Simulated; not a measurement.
# Be16O15N, r2SCAN: a self-consistent calculation at fixed positions

Program: an electronic-structure code (development build), plane waves with its own PAW datasets. The cell is a slab in vacuum. It was generated, and needn't be a real material.

## Input

Lengths are in Å, energies in eV and positions fractional. Keys for the starting density, mixing and convergence are left out.

```yaml
crystal:
  lattice:
    - [10.7032327, 0.0, 0.0]
    - [-5.35161635, 9.26927142, 0.0]
    - [0.0, 0.0, 12.0]
  atoms:
    - { symbol: Be, position: [0.014012886, 0.007006443, 0.5] }
    - { symbol: Be, position: [0.0, 0.25, 0.5] }
    - { symbol: Be, position: [0.0, 0.5, 0.5] }
    - { symbol: Be, position: [0.0, 0.75, 0.5] }
    - { symbol: Be, position: [0.25, 0.0, 0.5] }
    - { symbol: Be, position: [0.25, 0.25, 0.5] }
    - { symbol: Be, position: [0.25, 0.5, 0.5] }
    - { symbol: Be, position: [0.25, 0.75, 0.5] }
    - { symbol: Be, position: [0.5, 0.0, 0.5] }
    - { symbol: Be, position: [0.5, 0.25, 0.5] }
    - { symbol: Be, position: [0.5, 0.5, 0.5] }
    - { symbol: Be, position: [0.5, 0.75, 0.5] }
    - { symbol: Be, position: [0.742993557, 0.007006443, 0.5] }
    - { symbol: Be, position: [0.75, 0.25, 0.5] }
    - { symbol: Be, position: [0.75, 0.5, 0.5] }
    - { symbol: Be, position: [0.742993557, 0.735987114, 0.5] }
    - { symbol: O, position: [0.083333333, 0.166666667, 0.5] }
    - { symbol: O, position: [0.083333333, 0.416666667, 0.5] }
    - { symbol: O, position: [0.083333333, 0.666666667, 0.5] }
    - { symbol: O, position: [0.083333333, 0.916666667, 0.5] }
    - { symbol: O, position: [0.333333333, 0.166666667, 0.5] }
    - { symbol: O, position: [0.333333333, 0.416666667, 0.5] }
    - { symbol: O, position: [0.333333333, 0.666666667, 0.5] }
    - { symbol: O, position: [0.333333333, 0.916666667, 0.5] }
    - { symbol: O, position: [0.583333333, 0.166666667, 0.5] }
    - { symbol: O, position: [0.583333333, 0.416666667, 0.5] }
    - { symbol: O, position: [0.583333333, 0.666666667, 0.5] }
    - { symbol: O, position: [0.583333333, 0.916666667, 0.5] }
    - { symbol: O, position: [0.833333333, 0.166666667, 0.5] }
    - { symbol: O, position: [0.833333333, 0.416666667, 0.5] }
    - { symbol: O, position: [0.833333333, 0.666666667, 0.5] }
    - { symbol: "N", position: [0.833333333, 0.916666667, 0.5], spin: 1.0 }
kpoints:
  mp_grid: { grid: [2, 2, 1], shift: [0.0, 0.0, 0.0] }
magnetization:
  spin_polarized: true
scf:
  occupations: { method: fermi_dirac }
hamiltonian:
  pseudopotentials: { kind: paw }
  xc: r2scan
basis:
  ecutwfc: 500
```

## Result

- Free energy: -10451.2108 eV per cell, -326.6003 eV per atom (its zero depends on the PAW datasets)
- Energy extrapolated to zero smearing: -10451.2107 eV per cell
- Valence electrons: 127
- k-points at the start of the run: 2
- Spin: collinear
- Total spin moment of the cell: about 1.0 μB

Electrons near each atom are the smooth valence density's integral over a sphere (radii in Å: Be 1.31, O 0.95, N 1.02). The spheres may overlap, only waves up to 11 Å⁻¹ are summed, and the values aren't ionic charges. The spin moments are the program's own, from other spheres that don't overlap.

| Atom | Electrons | Spin moment, μB |
|---|---|---|
| Be 1 | 4.83 | 0.00 |
| Be 2 | 4.66 | 0.00 |
| Be 3 | 4.68 | 0.00 |
| Be 4 | 4.66 | 0.00 |
| Be 5 | 4.69 | 0.00 |
| Be 6 | 4.69 | 0.00 |
| Be 7 | 4.68 | 0.00 |
| Be 8 | 4.68 | 0.00 |
| Be 9 | 4.69 | 0.00 |
| Be 10 | 4.68 | 0.00 |
| Be 11 | 4.69 | 0.00 |
| Be 12 | 4.66 | 0.00 |
| Be 13 | 4.83 | 0.00 |
| Be 14 | 4.69 | 0.00 |
| Be 15 | 4.69 | 0.00 |
| Be 16 | 4.83 | 0.00 |
| O 17 | 5.98 | 0.01 |
| O 18 | 5.96 | 0.00 |
| O 19 | 5.96 | 0.00 |
| O 20 | 5.98 | 0.01 |
| O 21 | 5.96 | 0.00 |
| O 22 | 5.96 | 0.00 |
| O 23 | 5.96 | 0.00 |
| O 24 | 5.96 | 0.00 |
| O 25 | 5.96 | 0.00 |
| O 26 | 5.96 | 0.00 |
| O 27 | 5.98 | 0.01 |
| O 28 | 5.98 | 0.01 |
| O 29 | 5.98 | 0.01 |
| O 30 | 5.96 | 0.00 |
| O 31 | 5.98 | 0.01 |
| N 32 | 4.90 | 0.50 |

Long-wave Fourier components of the smooth valence density, as its integral over the cell times exp(-iG·r), in electrons:

| h k l | d, Å | Re | Im |
|---|---|---|---|
| 0 0 1 | 12.000 | -123 | 0.00 |
| 0 1 0 | 9.269 | -0.98 | -0.62 |
| 1 0 0 | 9.269 | -0.62 | -0.98 |
| 1 -1 0 | 9.269 | -0.98 | -0.62 |
| 0 1 1 | 7.336 | 0.97 | 0.61 |
| 0 1 -1 | 7.336 | 0.97 | 0.61 |
| 1 0 1 | 7.336 | 0.61 | 0.97 |
| 1 0 -1 | 7.336 | 0.61 | 0.97 |
| 1 -1 1 | 7.336 | 0.97 | 0.61 |
| 1 -1 -1 | 7.336 | 0.97 | 0.61 |
| 0 0 2 | 6.000 | 112 | 0.00 |
| 1 1 0 | 5.352 | 0.00 | -1.31 |
| 1 -2 0 | 5.352 | -1.31 | 0.00 |
| 2 -1 0 | 5.352 | 0.00 | -1.31 |

This state isn't known to be the ground state.
